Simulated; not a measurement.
# Ni2Si2Ca, r2SCAN: a self-consistent calculation at fixed positions

Program: an electronic-structure code (development build), plane waves with its own PAW datasets. The cell is disordered. It was generated, and needn't be a real material.

## Input

Lengths are in Å, energies in eV and positions fractional. Keys for the starting density, mixing and convergence are left out.

```yaml
crystal:
  lattice:
    - [4.115659, -0.374797, 0.00215]
    - [0.133124, 4.166876, 0.425428]
    - [-0.296919, 1.153725, 4.799117]
  atoms:
    - { symbol: Ni, position: [0.924905, 0.322271, 0.560043] }
    - { symbol: Ni, position: [0.417422, 0.595267, 0.37067] }
    - { symbol: Si, position: [0.573859, 0.86239, 0.705016] }
    - { symbol: Si, position: [0.913671, 0.913315, 0.320828] }
    - { symbol: Ca, position: [0.398032, 0.240054, 0.999185] }
kpoints:
  mp_grid: { grid: [5, 5, 4], shift: [0.5, 0.5, 0.0] }
magnetization:
  spin_polarized: false
scf:
  occupations: { method: gaussian, width: 0.2479 }
  lower_state_search: "off"
hamiltonian:
  pseudopotentials: { kind: paw }
  xc: r2scan
basis:
  ecutwfc: 500
```

## Result

- Free energy: -14789.6577 eV per cell, -2957.9315 eV per atom (its zero depends on the PAW datasets)
- Energy extrapolated to zero smearing: -14789.6114 eV per cell
- Valence electrons: 54
- k-points at the start of the run: 51
- Spin: not polarised

Electrons near each atom are the smooth valence density's integral over a sphere (radii in Å: Ni 1.38, Si 1.40, Ca 1.40). The spheres may overlap, only waves up to 11 Å⁻¹ are summed, and the values aren't ionic charges.

| Atom | Electrons |
|---|---|
| Ni 1 | 17.89 |
| Ni 2 | 17.91 |
| Si 3 | 3.46 |
| Si 4 | 3.56 |
| Ca 5 | 8.83 |

Long-wave Fourier components of the smooth valence density, as its integral over the cell times exp(-iG·r), in electrons:

| h k l | d, Å | Re | Im |
|---|---|---|---|
| 0 0 1 | 4.660 | -19.8 | -5.51 |
| 1 0 0 | 4.117 | -5.40 | -2.87 |
| 0 1 0 | 3.956 | -15.9 | -9.48 |
| 0 1 1 | 3.660 | 24.6 | 5.60 |
| 1 0 -1 | 3.190 | -0.84 | -16.4 |
| 1 0 1 | 2.990 | -14.9 | 6.39 |
| 1 -1 0 | 2.902 | -1.20 | 16.6 |
| 1 -1 -1 | 2.855 | 3.54 | -11.3 |
| 1 1 0 | 2.805 | 9.67 | -9.83 |
| 1 1 1 | 2.630 | -7.57 | 6.24 |
| 0 1 -1 | 2.624 | 3.11 | -4.96 |
| 0 1 2 | 2.374 | -17.5 | -19.1 |
| 0 0 2 | 2.330 | 11.9 | 3.84 |
| 1 1 -1 | 2.227 | -14.3 | 22.6 |

This state isn't known to be the ground state.
